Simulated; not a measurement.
# K2Ag4P2S8, PBE: a self-consistent calculation at fixed positions

Program: an electronic-structure code (development build), plane waves with its own PAW datasets. The cell is a slab in vacuum. It was generated, and needn't be a real material.

## Input

Lengths are in Å, energies in eV and positions fractional. Keys for the starting density, mixing and convergence are left out.

```yaml
crystal:
  lattice:
    - [6.274487, 0.0, 0.0]
    - [-0.84181, 6.21436, 0.0]
    - [0.0, 0.0, 23.18346018]
  atoms:
    - { symbol: K, position: [0.077897, 0.906842, 0.45433655] }
    - { symbol: K, position: [0.568932, 0.455896, 0.66053293] }
    - { symbol: Ag, position: [0.582652, 0.927433, 0.3563996] }
    - { symbol: Ag, position: [0.095464, 0.44854, 0.56049031] }
    - { symbol: Ag, position: [0.079854, 0.40799, 0.35918803] }
    - { symbol: Ag, position: [0.618481, 0.92591, 0.56757493] }
    - { symbol: P, position: [0.579635, 0.42771, 0.45304565] }
    - { symbol: P, position: [0.107379, 0.941693, 0.6600238] }
    - { symbol: S, position: [0.256316, 0.084552, 0.32687945] }
    - { symbol: S, position: [0.730127, 0.527272, 0.52316348] }
    - { symbol: S, position: [0.269403, 0.431661, 0.45287202] }
    - { symbol: S, position: [0.82457, 0.943345, 0.67312056] }
    - { symbol: S, position: [0.724939, 0.58077, 0.37650162] }
    - { symbol: S, position: [0.243407, 0.070239, 0.59053845] }
    - { symbol: S, position: [0.629594, 0.109961, 0.45453926] }
    - { symbol: S, position: [0.109362, 0.588821, 0.66231724] }
kpoints:
  mp_grid: { grid: [3, 3, 1], shift: [0.0, 0.5, 0.0] }
magnetization:
  spin_polarized: false
scf:
  occupations: { method: fermi_dirac }
hamiltonian:
  pseudopotentials: { kind: paw }
  xc: pbe
basis:
  ecutwfc: 420
efield:
  axis: 3
  dipole_correction: true
```

## Result

- Free energy: -42168.2230 eV per cell, -2635.5139 eV per atom (its zero depends on the PAW datasets)
- Energy extrapolated to zero smearing: -42168.0726 eV per cell
- Valence electrons: 152
- k-points at the start of the run: 5
- Spin: not polarised

Electrons near each atom are the smooth valence density's integral over a sphere (radii in Å: K 1.40, Ag 1.40, P 1.39, S 1.32). The spheres may overlap, only waves up to 11 Å⁻¹ are summed, and the values aren't ionic charges.

| Atom | Electrons |
|---|---|
| K 1 | 7.83 |
| K 2 | 7.82 |
| Ag 3 | 17.97 |
| Ag 4 | 17.97 |
| Ag 5 | 17.93 |
| Ag 6 | 17.84 |
| P 7 | 5.75 |
| P 8 | 5.61 |
| S 9 | 5.10 |
| S 10 | 5.57 |
| S 11 | 5.59 |
| S 12 | 5.70 |
| S 13 | 5.35 |
| S 14 | 5.53 |
| S 15 | 5.44 |
| S 16 | 5.31 |

Long-wave Fourier components of the smooth valence density, as its integral over the cell times exp(-iG·r), in electrons:

| h k l | d, Å | Re | Im |
|---|---|---|---|
| 0 0 1 | 23.183 | -114 | -5.38 |
| 0 0 2 | 11.592 | 31.3 | 4.78 |
| 0 0 3 | 7.728 | 32.0 | 5.41 |
| 1 0 0 | 6.218 | 1.98 | 0.87 |
| 0 1 0 | 6.214 | -1.31 | -0.03 |
| 1 0 1 | 6.005 | -3.97 | 1.89 |
| 1 0 -1 | 6.005 | 1.48 | -4.57 |
| 0 1 1 | 6.003 | -3.41 | -2.45 |
| 0 1 -1 | 6.003 | 8.74 | 3.42 |
| 0 0 4 | 5.796 | -40.7 | -22.1 |
| 1 0 2 | 5.479 | 1.51 | -1.07 |
| 1 0 -2 | 5.479 | -1.09 | 4.81 |
| 0 1 2 | 5.477 | 1.66 | 0.35 |
| 0 1 -2 | 5.477 | -10.9 | -2.98 |

This state isn't known to be the ground state.
